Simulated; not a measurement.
# BaLu2NiO5, r2SCAN: a self-consistent calculation at fixed positions

Program: an electronic-structure code (development build), plane waves with its own PAW datasets. The cell is a known structure type with other elements put in, then strained and with its atoms displaced. It was generated, and needn't be a real material.

## Input

Lengths are in Å, energies in eV and positions fractional. Keys for the starting density, mixing and convergence are left out.

```yaml
crystal:
  lattice:
    - [0.003333, 5.806731, -0.052092]
    - [3.757834, 0.002179, -0.015129]
    - [1.903381, 2.955773, -5.68628]
  atoms:
    - { symbol: Ba, position: [0.009219, 0.031945, 0.973931] }
    - { symbol: Lu, position: [0.683138, 0.229792, 0.60877] }
    - { symbol: Lu, position: [0.318394, 0.775904, 0.400185] }
    - { symbol: Ni, position: [0.499776, 0.455528, 0.997655] }
    - { symbol: O, position: [0.091677, 0.326331, 0.289724] }
    - { symbol: O, position: [0.606517, 0.36557, 0.287071] }
    - { symbol: O, position: [0.880965, 0.624964, 0.726474] }
    - { symbol: O, position: [0.385336, 0.65683, 0.734294] }
    - { symbol: O, position: [0.497899, 0.973145, 0.993972] }
kpoints:
  mp_grid: { grid: [4, 5, 3], shift: [0.5, 0.5, 0.5] }
magnetization:
  spin_polarized: false
scf:
  occupations: { method: fermi_dirac }
  lower_state_search: "off"
hamiltonian:
  pseudopotentials: { kind: paw }
  xc: r2scan
basis:
  ecutwfc: 500
```

## Result

- Free energy: -44152.0073 eV per cell, -4905.7786 eV per atom (its zero depends on the PAW datasets)
- Energy extrapolated to zero smearing: -44151.9367 eV per cell
- Valence electrons: 108
- k-points at the start of the run: 30
- Spin: not polarised

Electrons near each atom are the smooth valence density's integral over a sphere (radii in Å: Ba 1.40, Lu 1.40, Ni 1.38, O 0.95). The spheres may overlap, only waves up to 11 Å⁻¹ are summed, and the values aren't ionic charges.

| Atom | Electrons |
|---|---|
| Ba 1 | 7.40 |
| Lu 2 | 22.97 |
| Lu 3 | 22.83 |
| Ni 4 | 18.20 |
| O 5 | 5.63 |
| O 6 | 5.67 |
| O 7 | 5.68 |
| O 8 | 5.70 |
| O 9 | 5.83 |

Long-wave Fourier components of the smooth valence density, as its integral over the cell times exp(-iG·r), in electrons:

| h k l | d, Å | Re | Im |
|---|---|---|---|
| 0 0 1 | 5.652 | -9.76 | 2.81 |
| 1 0 1 | 5.203 | -24.9 | -0.21 |
| 1 0 0 | 5.127 | -32.4 | 0.16 |
| 0 1 1 | 3.575 | 0.32 | -3.93 |
| 0 1 0 | 3.557 | -11.2 | -4.69 |
| 1 0 2 | 3.187 | 12.8 | -1.94 |
| 1 1 1 | 3.156 | -23.1 | 4.26 |
| 1 -1 0 | 3.153 | -21.8 | -3.07 |
| 1 0 -1 | 3.135 | 15.7 | 0.34 |
| 2 0 1 | 2.903 | 36.2 | -1.53 |
| 0 0 2 | 2.826 | 12.7 | 3.17 |
| 1 1 2 | 2.775 | 35.4 | 3.88 |
| 1 -1 1 | 2.757 | 41.4 | -3.74 |
| 1 -1 -1 | 2.750 | 30.4 | -0.64 |

This state isn't known to be the ground state.
